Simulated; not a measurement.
# O8Mo2Hg2, PBE: a self-consistent calculation at fixed positions

Program: an electronic-structure code (development build), plane waves with its own PAW datasets. The cell is disordered. It was generated, and needn't be a real material.

## Input

Lengths are in Å, energies in eV and positions fractional. Keys for the starting density, mixing and convergence are left out.

```yaml
crystal:
  lattice:
    - [4.824111, 0.532036, -0.46662]
    - [-1.129627, 5.877804, -0.88928]
    - [0.689328, -0.50376, 5.841086]
  atoms:
    - { symbol: O, position: [0.985702, 0.192267, 0.998476] }
    - { symbol: O, position: [0.82726, 0.74664, 0.845998] }
    - { symbol: O, position: [0.453069, 0.177307, 0.890504] }
    - { symbol: O, position: [0.848857, 0.906042, 0.28253] }
    - { symbol: O, position: [0.042514, 0.545213, 0.27292] }
    - { symbol: O, position: [0.405871, 0.87632, 0.989612] }
    - { symbol: O, position: [0.757002, 0.71621, 0.513286] }
    - { symbol: O, position: [0.299553, 0.181803, 0.199683] }
    - { symbol: Mo, position: [0.227121, 0.486761, 0.698414] }
    - { symbol: Mo, position: [0.309386, 0.921064, 0.487472] }
    - { symbol: Hg, position: [0.586747, 0.560077, 0.116779] }
    - { symbol: Hg, position: [0.723269, 0.290789, 0.423168] }
kpoints:
  mp_grid: { grid: [4, 3, 3], shift: [0.0, 0.0, 0.0] }
magnetization:
  spin_polarized: false
scf:
  occupations: { method: fermi_dirac }
  lower_state_search: "off"
hamiltonian:
  pseudopotentials: { kind: paw }
  xc: pbe
basis:
  ecutwfc: 420
```

## Result

- Free energy: -42043.5156 eV per cell, -3503.6263 eV per atom (its zero depends on the PAW datasets)
- Energy extrapolated to zero smearing: -42043.2653 eV per cell
- Valence electrons: 116
- k-points at the start of the run: 19
- Spin: not polarised

Electrons near each atom are the smooth valence density's integral over a sphere (radii in Å: O 0.95, Mo 1.40, Hg 1.40). The spheres may overlap, only waves up to 11 Å⁻¹ are summed, and the values aren't ionic charges.

| Atom | Electrons |
|---|---|
| O 1 | 5.18 |
| O 2 | 5.24 |
| O 3 | 5.27 |
| O 4 | 5.33 |
| O 5 | 5.33 |
| O 6 | 5.25 |
| O 7 | 5.29 |
| O 8 | 5.26 |
| Mo 9 | 11.92 |
| Mo 10 | 11.86 |
| Hg 11 | 18.49 |
| Hg 12 | 18.52 |

Long-wave Fourier components of the smooth valence density, as its integral over the cell times exp(-iG·r), in electrons:

| h k l | d, Å | Re | Im |
|---|---|---|---|
| 0 1 0 | 5.847 | -13.2 | -1.59 |
| 0 0 1 | 5.715 | -4.73 | -16.7 |
| 1 0 0 | 4.865 | -13.9 | 7.99 |
| 0 1 -1 | 4.719 | -0.18 | 2.82 |
| 1 -1 0 | 3.863 | 1.46 | -9.62 |
| 1 0 -1 | 3.714 | -22.2 | -7.00 |
| 1 0 1 | 3.696 | 7.26 | 0.06 |
| 0 1 1 | 3.656 | -7.13 | 5.51 |
| 1 1 0 | 3.628 | 2.15 | -9.98 |
| 1 -1 1 | 3.471 | 13.4 | 3.37 |
| 1 1 -1 | 3.310 | 6.84 | 4.44 |
| 1 -1 -1 | 2.985 | 28.3 | 8.69 |
| 0 2 0 | 2.923 | -1.81 | -0.38 |
| 0 2 -1 | 2.915 | 7.08 | -16.2 |

This state isn't known to be the ground state.
